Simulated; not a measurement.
# Te2K4Cl12Se8B4Cd2, r2SCAN: a self-consistent calculation at fixed positions

Program: an electronic-structure code (development build), plane waves with its own PAW datasets. The cell is a stack of two films. It was generated, and needn't be a real material.

## Input

Lengths are in Å, energies in eV and positions fractional. Keys for the starting density, mixing and convergence are left out.

```yaml
crystal:
  lattice:
    - [6.736687, 0.121201, 0.096316]
    - [2.837464, -5.538722, -0.031612]
    - [0.320913, 0.298474, 22.279867]
  atoms:
    - { symbol: Te, position: [0.606637, 0.760427, 0.151739] }
    - { symbol: Te, position: [0.255368, 0.457817, 0.457441] }
    - { symbol: K, position: [0.9428, 0.103187, 0.078158] }
    - { symbol: K, position: [0.612768, 0.770148, 0.380745] }
    - { symbol: K, position: [0.26734, 0.451608, 0.22584] }
    - { symbol: K, position: [0.922512, 0.120204, 0.536632] }
    - { symbol: Cl, position: [0.770804, 0.44048, 0.22683] }
    - { symbol: Cl, position: [0.463736, 0.124485, 0.536507] }
    - { symbol: Cl, position: [0.436045, 0.109195, 0.079842] }
    - { symbol: Cl, position: [0.123514, 0.806147, 0.38367] }
    - { symbol: Cl, position: [0.779017, 0.965935, 0.226285] }
    - { symbol: Cl, position: [0.469205, 0.621201, 0.537233] }
    - { symbol: Cl, position: [0.980508, 0.603098, 0.072868] }
    - { symbol: Cl, position: [0.613004, 0.275601, 0.378071] }
    - { symbol: Cl, position: [0.419443, 0.640977, 0.08033] }
    - { symbol: Cl, position: [0.09032, 0.300795, 0.382787] }
    - { symbol: Cl, position: [0.260314, 0.975462, 0.230263] }
    - { symbol: Cl, position: [0.908839, 0.648928, 0.532014] }
    - { symbol: Se, position: [0.014569, 0.275129, 0.791873] }
    - { symbol: Se, position: [0.446036, 0.053146, 0.971056] }
    - { symbol: Se, position: [0.200053, 0.190763, 0.658496] }
    - { symbol: Se, position: [0.65503, 0.957376, 0.832095] }
    - { symbol: Se, position: [0.749368, 0.901467, 0.703788] }
    - { symbol: Se, position: [0.231039, 0.680264, 0.88155] }
    - { symbol: Se, position: [0.405221, 0.591615, 0.745964] }
    - { symbol: Se, position: [0.844025, 0.3365, 0.922961] }
    - { symbol: B, position: [0.470115, 0.321193, 0.684052] }
    - { symbol: B, position: [0.922709, 0.079357, 0.854644] }
    - { symbol: B, position: [0.857328, 0.622191, 0.640056] }
    - { symbol: B, position: [0.314883, 0.39312, 0.817563] }
    - { symbol: Cd, position: [0.095095, 0.006747, 0.726456] }
    - { symbol: Cd, position: [0.543467, 0.765593, 0.900205] }
kpoints:
  mp_grid: { grid: [3, 3, 1], shift: [0.0, 0.0, 0.5] }
magnetization:
  spin_polarized: false
scf:
  occupations: { method: cold, width: 0.0765 }
  lower_state_search: "off"
hamiltonian:
  pseudopotentials: { kind: paw }
  xc: r2scan
basis:
  ecutwfc: 500
```

## Result

- Free energy: -94157.2746 eV per cell, -2942.4148 eV per atom (its zero depends on the PAW datasets)
- Energy extrapolated to zero smearing: -94157.2772 eV per cell
- Valence electrons: 332
- k-points at the start of the run: 5
- Spin: not polarised

Electrons near each atom are the smooth valence density's integral over a sphere (radii in Å: Te 1.40, K 1.40, Cl 1.28, Se 1.40, B 1.15, Cd 1.40). The spheres may overlap, only waves up to 11 Å⁻¹ are summed, and the values aren't ionic charges.

| Atom | Electrons |
|---|---|
| Te 1 | 13.83 |
| Te 2 | 13.75 |
| K 3 | 7.81 |
| K 4 | 7.80 |
| K 5 | 7.80 |
| K 6 | 7.81 |
| Cl 7 | 6.21 |
| Cl 8 | 6.20 |
| Cl 9 | 6.24 |
| Cl 10 | 6.19 |
| Cl 11 | 6.20 |
| Cl 12 | 6.17 |
| Cl 13 | 6.16 |
| Cl 14 | 6.18 |
| Cl 15 | 6.26 |
| Cl 16 | 6.22 |
| Cl 17 | 6.17 |
| Cl 18 | 6.18 |
| Se 19 | 15.49 |
| Se 20 | 15.08 |
| Se 21 | 15.19 |
| Se 22 | 15.08 |
| Se 23 | 15.00 |
| Se 24 | 15.06 |
| Se 25 | 15.11 |
| Se 26 | 15.04 |
| B 27 | 2.24 |
| B 28 | 2.49 |
| B 29 | 2.16 |
| B 30 | 2.24 |
| Cd 31 | 19.50 |
| Cd 32 | 19.29 |

Long-wave Fourier components of the smooth valence density, as its integral over the cell times exp(-iG·r), in electrons:

| h k l | d, Å | Re | Im |
|---|---|---|---|
| 0 0 1 | 22.267 | 26.5 | 61.9 |
| 0 0 2 | 11.134 | -24.2 | 21.9 |
| 0 0 3 | 7.423 | -26.8 | -17.5 |
| 1 0 0 | 6.048 | -16.4 | -11.6 |
| 1 0 1 | 5.892 | -15.2 | 32.7 |
| 1 0 -1 | 5.782 | -34.5 | 6.47 |
| 0 1 0 | 5.588 | 24.1 | 10.5 |
| 0 0 4 | 5.567 | -3.32 | 40.0 |
| 1 1 0 | 5.479 | -16.0 | -27.0 |
| 0 1 -1 | 5.453 | 9.88 | -7.39 |
| 1 0 2 | 5.399 | -20.2 | -11.2 |
| 0 1 1 | 5.387 | 20.8 | 45.9 |
| 1 1 1 | 5.331 | 9.18 | -19.9 |
| 1 1 -1 | 5.310 | -19.2 | -39.8 |

This state isn't known to be the ground state.
